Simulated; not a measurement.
# Cl4Zn8N4, PBE: a self-consistent calculation at fixed positions

Program: an electronic-structure code (development build), plane waves with its own PAW datasets. The cell is a known structure type with other elements put in, then strained and with its atoms displaced. It was generated, and needn't be a real material.

## Input

Lengths are in Å, energies in eV and positions fractional. Keys for the starting density, mixing and convergence are left out.

```yaml
crystal:
  lattice:
    - [6.116981, -0.015314, -0.00131]
    - [-0.018829, 7.591302, 0.059175]
    - [-0.001283, 0.047139, 5.889854]
  atoms:
    - { symbol: Cl, position: [0.420757, 0.376032, 0.374362] }
    - { symbol: Cl, position: [0.590971, 0.617751, 0.869478] }
    - { symbol: Cl, position: [0.077489, 0.874392, 0.882526] }
    - { symbol: Cl, position: [0.926946, 0.119639, 0.372969] }
    - { symbol: Zn, position: [0.62678, 0.679805, 0.352346] }
    - { symbol: Zn, position: [0.370563, 0.31546, 0.848923] }
    - { symbol: Zn, position: [0.868119, 0.179865, 0.839825] }
    - { symbol: Zn, position: [0.136847, 0.813289, 0.340882] }
    - { symbol: Zn, position: [0.487781, 0.968442, 0.65841] }
    - { symbol: Zn, position: [0.527377, 0.04251, 0.15694] }
    - { symbol: Zn, position: [0.012032, 0.468155, 0.154165] }
    - { symbol: Zn, position: [0.972065, 0.527494, 0.657358] }
    - { symbol: "N", position: [0.429674, 0.871459, 0.36798] }
    - { symbol: "N", position: [0.563409, 0.128198, 0.867344] }
    - { symbol: "N", position: [0.06535, 0.371404, 0.86052] }
    - { symbol: "N", position: [0.939139, 0.622993, 0.384283] }
kpoints:
  mp_grid: { grid: [3, 3, 3], shift: [0.5, 0.0, 0.0] }
magnetization:
  spin_polarized: false
scf:
  occupations: { method: fermi_dirac }
  lower_state_search: "off"
hamiltonian:
  pseudopotentials: { kind: paw }
  xc: pbe
basis:
  ecutwfc: 420
```

## Result

- Free energy: -32413.1384 eV per cell, -2025.8212 eV per atom (its zero depends on the PAW datasets)
- Energy extrapolated to zero smearing: -32413.1384 eV per cell
- Valence electrons: 144
- k-points at the start of the run: 14
- Spin: not polarised

Electrons near each atom are the smooth valence density's integral over a sphere (radii in Å: Cl 1.28, Zn 1.40, N 1.02). The spheres may overlap, only waves up to 11 Å⁻¹ are summed, and the values aren't ionic charges.

| Atom | Electrons |
|---|---|
| Cl 1 | 6.19 |
| Cl 2 | 6.19 |
| Cl 3 | 6.18 |
| Cl 4 | 6.18 |
| Zn 5 | 11.53 |
| Zn 6 | 11.67 |
| Zn 7 | 11.63 |
| Zn 8 | 11.73 |
| Zn 9 | 11.77 |
| Zn 10 | 11.78 |
| Zn 11 | 11.63 |
| Zn 12 | 12.18 |
| N 13 | 5.02 |
| N 14 | 5.12 |
| N 15 | 5.06 |
| N 16 | 5.07 |

Long-wave Fourier components of the smooth valence density, as its integral over the cell times exp(-iG·r), in electrons:

| h k l | d, Å | Re | Im |
|---|---|---|---|
| 0 1 0 | 7.590 | -0.58 | -1.09 |
| 1 0 0 | 6.117 | -0.14 | 1.64 |
| 0 0 1 | 5.889 | -0.39 | 0.71 |
| 1 -1 0 | 4.774 | -26.1 | -1.03 |
| 1 1 0 | 4.751 | -25.1 | 0.10 |
| 0 1 1 | 4.689 | 22.8 | -23.6 |
| 0 1 -1 | 4.618 | -21.2 | -23.2 |
| 1 0 -1 | 4.243 | 2.03 | -0.39 |
| 1 0 1 | 4.242 | -1.31 | 0.03 |
| 0 2 0 | 3.795 | 9.55 | -1.53 |
| 1 -1 -1 | 3.728 | 4.87 | 5.25 |
| 1 1 1 | 3.715 | -3.42 | 7.14 |
| 1 -1 1 | 3.690 | -4.75 | 6.44 |
| 1 1 -1 | 3.681 | 3.90 | 10.6 |

This state isn't known to be the ground state.
